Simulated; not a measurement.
# Si2Tl2PrC, PBE +U: a self-consistent calculation at fixed positions

Program: an electronic-structure code (development build), plane waves with its own PAW datasets. The cell is a known structure type with other elements put in, then strained and with its atoms displaced. It was generated, and needn't be a real material.

## Input

Lengths are in Å, energies in eV and positions fractional. Keys for the starting density, mixing and convergence are left out.

```yaml
crystal:
  lattice:
    - [4.525045, -0.057108, 0.08412]
    - [-0.057108, 4.670058, 0.030408]
    - [0.107983, 0.039034, 5.742971]
  atoms:
    - { symbol: Si, position: [0.508288, 0.502635, 0.267518] }
    - { symbol: Si, position: [0.49233, 0.494383, 0.708405] }
    - { symbol: Tl, position: [0.001016, 0.505017, 0.989111] }
    - { symbol: Tl, position: [0.506555, 0.999596, 0.004797] }
    - { symbol: Pr, position: [0.991567, 0.006617, 0.499311] }
    - { symbol: C, position: [0.993664, 0.99225, 0.001019] }
kpoints:
  mp_grid: { grid: [4, 4, 3], shift: [0.0, 0.0, 0.5] }
magnetization:
  spin_polarized: true
scf:
  occupations: { method: fermi_dirac }
hamiltonian:
  pseudopotentials: { kind: paw }
  xc: pbe
  hubbard:
    projectors: all-electron-ortho-atomic
    sites: [{ species: Pr, l: f, u_eff: 5.85 }]
basis:
  ecutwfc: 420
```

## Result

- Free energy: -31339.8105 eV per cell, -5223.3017 eV per atom (its zero depends on the PAW datasets)
- Energy extrapolated to zero smearing: -31339.7483 eV per cell
- Valence electrons: 51
- k-points at the start of the run: 26
- Spin: collinear
- Total spin moment of the cell: about 2.1 μB

Electrons near each atom are the smooth valence density's integral over a sphere (radii in Å: Si 1.40, Tl 1.40, Pr 1.40, C 1.06). The spheres may overlap, only waves up to 11 Å⁻¹ are summed, and the values aren't ionic charges. The spin moments are the program's own, from other spheres that don't overlap.

| Atom | Electrons | Spin moment, μB |
|---|---|---|
| Si 1 | 3.26 | 0.00 |
| Si 2 | 3.22 | 0.00 |
| Tl 3 | 11.55 | 0.00 |
| Tl 4 | 11.55 | 0.00 |
| Pr 5 | 10.26 | 2.01 |
| C 6 | 3.64 | -0.02 |

Eigenvalues of the Hubbard occupation matrices (spin up; spin down):

- Pr 5 4f: 0.01 0.01 0.01 0.01 0.04 1.00 1.00; 0.00 0.00 0.00 0.00 0.01 0.01 0.02

Long-wave Fourier components of the smooth valence density, as its integral over the cell times exp(-iG·r), in electrons:

| h k l | d, Å | Re | Im |
|---|---|---|---|
| 0 0 1 | 5.740 | 13.9 | 0.27 |
| 0 1 0 | 4.669 | 7.23 | 0.07 |
| 1 0 0 | 4.522 | 7.16 | 0.92 |
| 0 1 1 | 3.647 | -3.41 | -0.09 |
| 1 0 1 | 3.619 | -3.26 | 0.84 |
| 0 1 -1 | 3.597 | -3.49 | 1.52 |
| 1 0 -1 | 3.489 | -3.45 | -0.75 |
| 1 -1 0 | 3.290 | -3.52 | 0.68 |
| 1 1 0 | 3.208 | -3.58 | 0.87 |
| 1 -1 1 | 2.876 | -16.4 | -0.71 |
| 0 0 2 | 2.870 | 18.6 | 0.24 |
| 1 1 1 | 2.845 | -16.3 | 0.30 |
| 1 -1 -1 | 2.833 | -16.0 | -0.06 |
| 1 1 -1 | 2.758 | -15.4 | 0.91 |

This state isn't known to be the ground state. An open f shell has many self-consistent states, and a run often ends in a higher one.
